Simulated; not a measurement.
# K4P4Na2In2, PBE: a self-consistent calculation at fixed positions

Program: an electronic-structure code (development build), plane waves with its own PAW datasets. The cell is a slab in vacuum. It was generated, and needn't be a real material.

## Input

Lengths are in Å, energies in eV and positions fractional. Keys for the starting density, mixing and convergence are left out.

```yaml
crystal:
  lattice:
    - [20.677666, 0.0, 0.0]
    - [0.127131, 6.628407, 0.0]
    - [0.0, 0.0, 10.191319]
  atoms:
    - { symbol: K, position: [0.709284, 0.732878, 0.07446] }
    - { symbol: K, position: [0.896503, 0.767788, 0.184254] }
    - { symbol: K, position: [0.396899, 0.751227, 0.182886] }
    - { symbol: K, position: [0.209157, 0.756014, 0.069117] }
    - { symbol: P, position: [0.442811, 0.222657, 0.095568] }
    - { symbol: P, position: [0.165589, 0.296474, 0.147398] }
    - { symbol: P, position: [0.661689, 0.219271, 0.149614] }
    - { symbol: P, position: [0.943151, 0.281157, 0.103368] }
    - { symbol: Na, position: [0.053499, 0.013349, 0.1144] }
    - { symbol: Na, position: [0.554143, 0.507543, 0.123095] }
    - { symbol: In, position: [0.549185, 0.998502, 0.131617] }
    - { symbol: In, position: [0.052212, 0.507507, 0.138002] }
kpoints:
  mp_grid: { grid: [1, 3, 1], shift: [0.0, 0.5, 0.0] }
magnetization:
  spin_polarized: false
scf:
  occupations: { method: fermi_dirac }
  lower_state_search: "off"
hamiltonian:
  pseudopotentials: { kind: paw }
  xc: pbe
basis:
  ecutwfc: 420
```

## Result

- Free energy: -23338.3322 eV per cell, -1944.8610 eV per atom (its zero depends on the PAW datasets)
- Energy extrapolated to zero smearing: -23338.0208 eV per cell
- Valence electrons: 100
- k-points at the start of the run: 2
- Spin: not polarised

Electrons near each atom are the smooth valence density's integral over a sphere (radii in Å: K 1.40, P 1.39, Na 1.40, In 1.40). The spheres may overlap, only waves up to 11 Å⁻¹ are summed, and the values aren't ionic charges.

| Atom | Electrons |
|---|---|
| K 1 | 7.79 |
| K 2 | 7.79 |
| K 3 | 7.79 |
| K 4 | 7.79 |
| P 5 | 4.09 |
| P 6 | 4.08 |
| P 7 | 4.06 |
| P 8 | 4.07 |
| Na 9 | 8.25 |
| Na 10 | 8.25 |
| In 11 | 11.36 |
| In 12 | 11.35 |

Long-wave Fourier components of the smooth valence density, as its integral over the cell times exp(-iG·r), in electrons:

| h k l | d, Å | Re | Im |
|---|---|---|---|
| 1 0 0 | 20.674 | -0.17 | -0.25 |
| 2 0 0 | 10.337 | 26.2 | -19.9 |
| 0 0 1 | 10.191 | 63.9 | -65.7 |
| 1 0 1 | 9.141 | -0.08 | -0.37 |
| 1 0 -1 | 9.141 | -0.46 | -0.41 |
| 2 0 1 | 7.257 | 4.35 | -38.6 |
| 2 0 -1 | 7.257 | 24.6 | 3.85 |
| 3 0 0 | 6.891 | -0.51 | -0.02 |
| 0 1 0 | 6.628 | -0.18 | 12.8 |
| 1 1 0 | 6.347 | -7.96 | 1.87 |
| 1 -1 0 | 6.277 | -7.60 | 2.83 |
| 3 0 1 | 5.709 | -0.45 | 0.02 |
| 3 0 -1 | 5.709 | -0.51 | -0.23 |
| 2 1 0 | 5.629 | -6.87 | -8.59 |

This state isn't known to be the ground state.
